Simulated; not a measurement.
# Ir4B4Y2, a composed functional: a self-consistent calculation at fixed positions

Program: an electronic-structure code (development build), plane waves with its own PAW datasets. The cell is a slab in vacuum. It was generated, and needn't be a real material.

## Input

Lengths are in Å, energies in eV and positions fractional. Keys for the starting density, mixing and convergence are left out.

```yaml
crystal:
  lattice:
    - [6.254933, 0.0, 0.0]
    - [-1.374678, -5.375056, 0.0]
    - [0.0, 0.0, 20.22960657]
  atoms:
    - { symbol: Ir, position: [0.926661, 0.857944, 0.43893797] }
    - { symbol: Ir, position: [0.340344, 0.99532, 0.49186814] }
    - { symbol: Ir, position: [0.771845, 0.570853, 0.54647283] }
    - { symbol: Ir, position: [0.338182, 0.536186, 0.48946462] }
    - { symbol: B, position: [0.144628, 0.175763, 0.43057437] }
    - { symbol: B, position: [0.08046, 0.616467, 0.49510295] }
    - { symbol: B, position: [0.471116, 0.292288, 0.56193398] }
    - { symbol: B, position: [0.605623, 0.83566, 0.47370745] }
    - { symbol: "Y", position: [0.918133, 0.129359, 0.57982376] }
    - { symbol: "Y", position: [0.667941, 0.256519, 0.42017624] }
kpoints:
  mp_grid: { grid: [3, 4, 1], shift: [0.0, 0.0, 0.0] }
magnetization:
  spin_polarized: false
scf:
  occupations: { method: fermi_dirac, width: 0.0263 }
  lower_state_search: "off"
hamiltonian:
  pseudopotentials: { kind: paw }
  xc: { exchange: slater, correlation: lyp }
efield:
  axis: 3
  dipole_correction: true
  amplitude: -0.209
basis:
  ecutwfc: 420
```

## Result

- Free energy: -54218.0153 eV per cell, -5421.8015 eV per atom (its zero depends on the PAW datasets)
- Energy extrapolated to zero smearing: -54218.0148 eV per cell
- Valence electrons: 102
- k-points at the start of the run: 7
- Spin: not polarised

Electrons near each atom are the smooth valence density's integral over a sphere (radii in Å: Ir 1.40, B 1.15, Y 1.40). The spheres may overlap, only waves up to 11 Å⁻¹ are summed, and the values aren't ionic charges.

| Atom | Electrons |
|---|---|
| Ir 1 | 16.27 |
| Ir 2 | 16.34 |
| Ir 3 | 16.05 |
| Ir 4 | 16.48 |
| B 5 | 2.86 |
| B 6 | 3.54 |
| B 7 | 2.65 |
| B 8 | 3.10 |
| Y 9 | 8.68 |
| Y 10 | 8.88 |

Long-wave Fourier components of the smooth valence density, as its integral over the cell times exp(-iG·r), in electrons:

| h k l | d, Å | Re | Im |
|---|---|---|---|
| 0 0 1 | 20.230 | -95.3 | -4.07 |
| 0 0 2 | 10.115 | 77.4 | 7.29 |
| 0 0 3 | 6.743 | -53.6 | -9.07 |
| 1 0 0 | 6.060 | 2.09 | 5.97 |
| 1 0 1 | 5.805 | -2.87 | -2.99 |
| 1 0 -1 | 5.805 | 1.44 | -4.26 |
| 0 1 0 | 5.375 | 1.49 | 6.25 |
| 1 0 2 | 5.198 | 1.38 | -3.55 |
| 1 0 -2 | 5.198 | -7.29 | -1.70 |
| 0 1 1 | 5.195 | 1.19 | -12.1 |
| 0 1 -1 | 5.195 | -2.61 | -2.03 |
| 0 0 4 | 5.057 | 30.0 | 9.22 |
| 0 1 2 | 4.747 | -4.78 | 18.4 |
| 0 1 -2 | 4.747 | 2.16 | -0.30 |

This state isn't known to be the ground state.
